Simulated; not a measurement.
# Mn2O2, PBE +U: a self-consistent calculation at fixed positions

Program: an electronic-structure code (development build), plane waves with its own PAW datasets. The cell is a known structure type with other elements put in, at an estimated volume. It was generated, and needn't be a real material.

## Input

Lengths are in Å, energies in eV and positions fractional. Keys for the starting density, mixing and convergence are left out.

```yaml
crystal:
  lattice:
    - [2.23630872, 2.23630872, 0.0]
    - [-2.23630872, 2.23630872, 0.0]
    - [0.0, 0.0, 4.47261745]
  atoms:
    - { symbol: Mn, position: [0.0, 0.0, 0.0], spin: 4.5 }
    - { symbol: Mn, position: [0.5, 0.5, 0.5], spin: -4.5 }
    - { symbol: O, position: [0.0, 0.0, 0.5] }
    - { symbol: O, position: [0.5, 0.5, 0.0] }
kpoints:
  mp_grid: { grid: [6, 6, 4], shift: [0.5, 0.5, 0.0] }
magnetization:
  spin_polarized: true
scf:
  occupations: { method: fermi_dirac }
hamiltonian:
  pseudopotentials: { kind: paw }
  xc: pbe
  hubbard:
    sites: [{ species: Mn, l: d, u_eff: 2.36 }]
    projectors: all-electron-ortho-atomic
basis:
  ecutwfc: 420
```

## Result

- Free energy: -8931.6582 eV per cell, -2232.9146 eV per atom (its zero depends on the PAW datasets)
- Energy extrapolated to zero smearing: -8931.6579 eV per cell
- Valence electrons: 42
- k-points at the start of the run: 18
- Spin: collinear
- Total spin moment of the cell: about 0.0 μB

Electrons near each atom are the smooth valence density's integral over a sphere (radii in Å: Mn 1.40, O 0.95). The spheres may overlap, only waves up to 11 Å⁻¹ are summed, and the values aren't ionic charges. The spin moments are the program's own, from other spheres that don't overlap.

| Atom | Electrons | Spin moment, μB |
|---|---|---|
| Mn 1 | 14.12 | 4.24 |
| Mn 2 | 14.12 | -4.24 |
| O 3 | 5.67 | -0.07 |
| O 4 | 5.67 | 0.07 |

Long-wave Fourier components of the smooth valence density, as its integral over the cell times exp(-iG·r), in electrons:

| h k l | d, Å | Re | Im |
|---|---|---|---|
| 0 1 1 | 2.582 | 10.7 | 0.00 |
| 0 1 -1 | 2.582 | 10.7 | 0.00 |
| 1 0 1 | 2.582 | 10.7 | 0.00 |
| 1 0 -1 | 2.582 | 10.7 | 0.00 |
| 0 0 2 | 2.236 | 23.8 | 0.00 |
| 1 1 0 | 2.236 | 23.8 | 0.00 |
| 1 -1 0 | 2.236 | 23.8 | 0.00 |
| 1 1 2 | 1.581 | 15.5 | 0.00 |
| 1 1 -2 | 1.581 | 15.5 | 0.00 |
| 1 -1 2 | 1.581 | 15.5 | 0.00 |
| 1 -1 -2 | 1.581 | 15.5 | 0.00 |
| 0 2 0 | 1.581 | 15.4 | 0.00 |
| 2 0 0 | 1.581 | 15.4 | 0.00 |
| 0 1 3 | 1.349 | 6.17 | 0.00 |

This state isn't known to be the ground state.
